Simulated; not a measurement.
# S4Mo4Rb2, PBE: a self-consistent calculation at fixed positions

Program: an electronic-structure code (development build), plane waves with its own PAW datasets. The cell is a known structure type with other elements put in, at an estimated volume. It was generated, and needn't be a real material.

## Input

Lengths are in Å, energies in eV and positions fractional. Keys for the starting density, mixing and convergence are left out.

```yaml
crystal:
  lattice:
    - [6.936536, 0.0, 0.0]
    - [0.0, 3.391232, 0.0]
    - [-2.654526, 0.0, 9.609029]
  atoms:
    - { symbol: S, position: [0.2783, 0.25, 0.9891] }
    - { symbol: S, position: [0.7217, 0.75, 0.0109] }
    - { symbol: Mo, position: [0.6645, 0.25, 0.4802] }
    - { symbol: Mo, position: [0.3355, 0.75, 0.5198] }
    - { symbol: Rb, position: [0.9971, 0.25, 0.3378] }
    - { symbol: Rb, position: [0.0029, 0.75, 0.6622] }
    - { symbol: S, position: [0.526, 0.25, 0.6933] }
    - { symbol: S, position: [0.474, 0.75, 0.3067] }
    - { symbol: Mo, position: [0.8943, 0.25, 0.8857] }
    - { symbol: Mo, position: [0.1057, 0.75, 0.1143] }
kpoints:
  mp_grid: { grid: [3, 5, 2], shift: [0.0, 0.0, 0.0] }
magnetization:
  spin_polarized: false
scf:
  occupations: { method: fermi_dirac }
  lower_state_search: "off"
hamiltonian:
  pseudopotentials: { kind: paw }
  xc: pbe
basis:
  ecutwfc: 420
```

## Result

- Free energy: -29961.9337 eV per cell, -2996.1934 eV per atom (its zero depends on the PAW datasets)
- Energy extrapolated to zero smearing: -29961.7635 eV per cell
- Valence electrons: 98
- k-points at the start of the run: 12
- Spin: not polarised

Electrons near each atom are the smooth valence density's integral over a sphere (radii in Å: S 1.32, Mo 1.40, Rb 1.40). The spheres may overlap, only waves up to 11 Å⁻¹ are summed, and the values aren't ionic charges.

| Atom | Electrons |
|---|---|
| S 1 | 5.21 |
| S 2 | 5.21 |
| Mo 3 | 12.54 |
| Mo 4 | 12.54 |
| Rb 5 | 7.63 |
| Rb 6 | 7.63 |
| S 7 | 5.31 |
| S 8 | 5.31 |
| Mo 9 | 12.44 |
| Mo 10 | 12.44 |

Long-wave Fourier components of the smooth valence density, as its integral over the cell times exp(-iG·r), in electrons:

| h k l | d, Å | Re | Im |
|---|---|---|---|
| 0 0 1 | 9.609 | -7.59 | 0.00 |
| 1 0 0 | 6.686 | 9.63 | 0.00 |
| 1 0 -1 | 6.336 | 28.4 | 0.00 |
| 1 0 1 | 4.910 | 11.9 | 0.00 |
| 0 0 2 | 4.804 | 20.5 | 0.00 |
| 1 0 -2 | 4.512 | 6.50 | 0.00 |
| 1 0 2 | 3.486 | -20.6 | 0.00 |
| 2 0 -1 | 3.456 | 9.29 | 0.00 |
| 2 0 0 | 3.343 | 5.54 | 0.00 |
| 1 0 -3 | 3.245 | 5.45 | 0.00 |
| 0 0 3 | 3.203 | -4.82 | 0.00 |
| 0 1 1 | 3.198 | 6.82 | 0.00 |
| 0 1 -1 | 3.198 | -6.82 | 0.00 |
| 2 0 -2 | 3.168 | -6.30 | 0.00 |

This state isn't known to be the ground state.
